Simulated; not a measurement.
# CoMg11S12, PBE +U: a self-consistent calculation at fixed positions

Program: an electronic-structure code (development build), plane waves with its own PAW datasets. The cell is a crystal's, with a point defect. It was generated, and needn't be a real material.

## Input

Lengths are in Å, energies in eV and positions fractional. Keys for the starting density, mixing and convergence are left out.

```yaml
crystal:
  lattice:
    - [0.0, 5.19001703, 5.19001703]
    - [5.19001703, 0.0, 5.19001703]
    - [7.78502555, 7.78502555, 0.0]
  atoms:
    - { symbol: Co, position: [0.0, 0.0, 0.0], spin: 3.0 }
    - { symbol: Mg, position: [0.0, 0.0, 0.333333333] }
    - { symbol: Mg, position: [0.0, 0.0, 0.666666667] }
    - { symbol: Mg, position: [0.0, 0.5, 0.0] }
    - { symbol: Mg, position: [0.0, 0.5, 0.333333333] }
    - { symbol: Mg, position: [0.0, 0.5, 0.666666667] }
    - { symbol: Mg, position: [0.5, 0.0, 0.0] }
    - { symbol: Mg, position: [0.5, 0.0, 0.333333333] }
    - { symbol: Mg, position: [0.5, 0.0, 0.666666667] }
    - { symbol: Mg, position: [0.5, 0.5, 0.0] }
    - { symbol: Mg, position: [0.5, 0.5, 0.333333333] }
    - { symbol: Mg, position: [0.5, 0.5, 0.666666667] }
    - { symbol: S, position: [0.25, 0.25, 0.166666667] }
    - { symbol: S, position: [0.25, 0.25, 0.5] }
    - { symbol: S, position: [0.24839138, 0.24839138, 0.834405747] }
    - { symbol: S, position: [0.24839138, 0.75160862, 0.165594253] }
    - { symbol: S, position: [0.25, 0.75, 0.5] }
    - { symbol: S, position: [0.24839138, 0.75160862, 0.834405747] }
    - { symbol: S, position: [0.75160862, 0.24839138, 0.165594253] }
    - { symbol: S, position: [0.75, 0.25, 0.5] }
    - { symbol: S, position: [0.75160862, 0.24839138, 0.834405747] }
    - { symbol: S, position: [0.75160862, 0.75160862, 0.165594253] }
    - { symbol: S, position: [0.75, 0.75, 0.5] }
    - { symbol: S, position: [0.75, 0.75, 0.833333333] }
kpoints:
  mp_grid: { grid: [3, 3, 2], shift: [0.0, 0.0, 0.5] }
magnetization:
  spin_polarized: true
scf:
  occupations: { method: fermi_dirac }
hamiltonian:
  pseudopotentials: { kind: paw }
  xc: pbe
  hubbard:
    projectors: all-electron-ortho-atomic
    sites: [{ species: Co, l: d, u_eff: 3.1 }]
basis:
  ecutwfc: 420
```

## Result

- Free energy: -37143.2132 eV per cell, -1547.6339 eV per atom (its zero depends on the PAW datasets)
- Energy extrapolated to zero smearing: -37143.2131 eV per cell
- Valence electrons: 199
- k-points at the start of the run: 6
- Spin: collinear
- Total spin moment of the cell: about 3.0 μB

Electrons near each atom are the smooth valence density's integral over a sphere (radii in Å: Co 1.39, Mg 1.40, S 1.32). The spheres may overlap, only waves up to 11 Å⁻¹ are summed, and the values aren't ionic charges. The spin moments are the program's own, from other spheres that don't overlap.

| Atom | Electrons | Spin moment, μB |
|---|---|---|
| Co 1 | 15.95 | 2.56 |
| Mg 2 | 8.96 | 0.00 |
| Mg 3 | 8.96 | 0.00 |
| Mg 4 | 8.96 | 0.00 |
| Mg 5 | 8.97 | 0.00 |
| Mg 6 | 8.97 | 0.00 |
| Mg 7 | 8.96 | 0.00 |
| Mg 8 | 8.97 | 0.00 |
| Mg 9 | 8.97 | 0.00 |
| Mg 10 | 8.96 | 0.00 |
| Mg 11 | 8.95 | 0.01 |
| Mg 12 | 8.95 | 0.01 |
| S 13 | 5.49 | 0.00 |
| S 14 | 5.49 | 0.00 |
| S 15 | 5.47 | 0.04 |
| S 16 | 5.47 | 0.04 |
| S 17 | 5.49 | 0.01 |
| S 18 | 5.47 | 0.04 |
| S 19 | 5.47 | 0.04 |
| S 20 | 5.49 | 0.01 |
| S 21 | 5.47 | 0.04 |
| S 22 | 5.47 | 0.04 |
| S 23 | 5.49 | 0.00 |
| S 24 | 5.49 | 0.00 |

Eigenvalues of the Hubbard occupation matrices (spin up; spin down):

- Co 1 3d: 0.99 0.99 1.00 1.00 1.00; 0.04 0.19 0.19 0.99 0.99

Long-wave Fourier components of the smooth valence density, as its integral over the cell times exp(-iG·r), in electrons:

| h k l | d, Å | Re | Im |
|---|---|---|---|
| 0 0 1 | 8.989 | 7.04 | 0.00 |
| 1 1 1 | 6.356 | 6.89 | 0.00 |
| 0 1 1 | 5.993 | 6.71 | 0.00 |
| 1 0 1 | 5.993 | 6.71 | 0.00 |
| 0 1 0 | 5.993 | 6.92 | 0.00 |
| 1 0 0 | 5.993 | 6.92 | 0.00 |
| 1 1 2 | 5.190 | 6.75 | 0.00 |
| 1 1 0 | 5.190 | 6.44 | 0.00 |
| 0 0 2 | 4.495 | 6.60 | 0.00 |
| 0 1 2 | 4.361 | 6.14 | 0.00 |
| 1 0 2 | 4.361 | 6.14 | 0.00 |
| 0 1 -1 | 4.361 | 6.40 | 0.00 |
| 1 0 -1 | 4.361 | 6.40 | 0.00 |
| 1 1 3 | 3.670 | 5.93 | 0.00 |

This state isn't known to be the ground state.
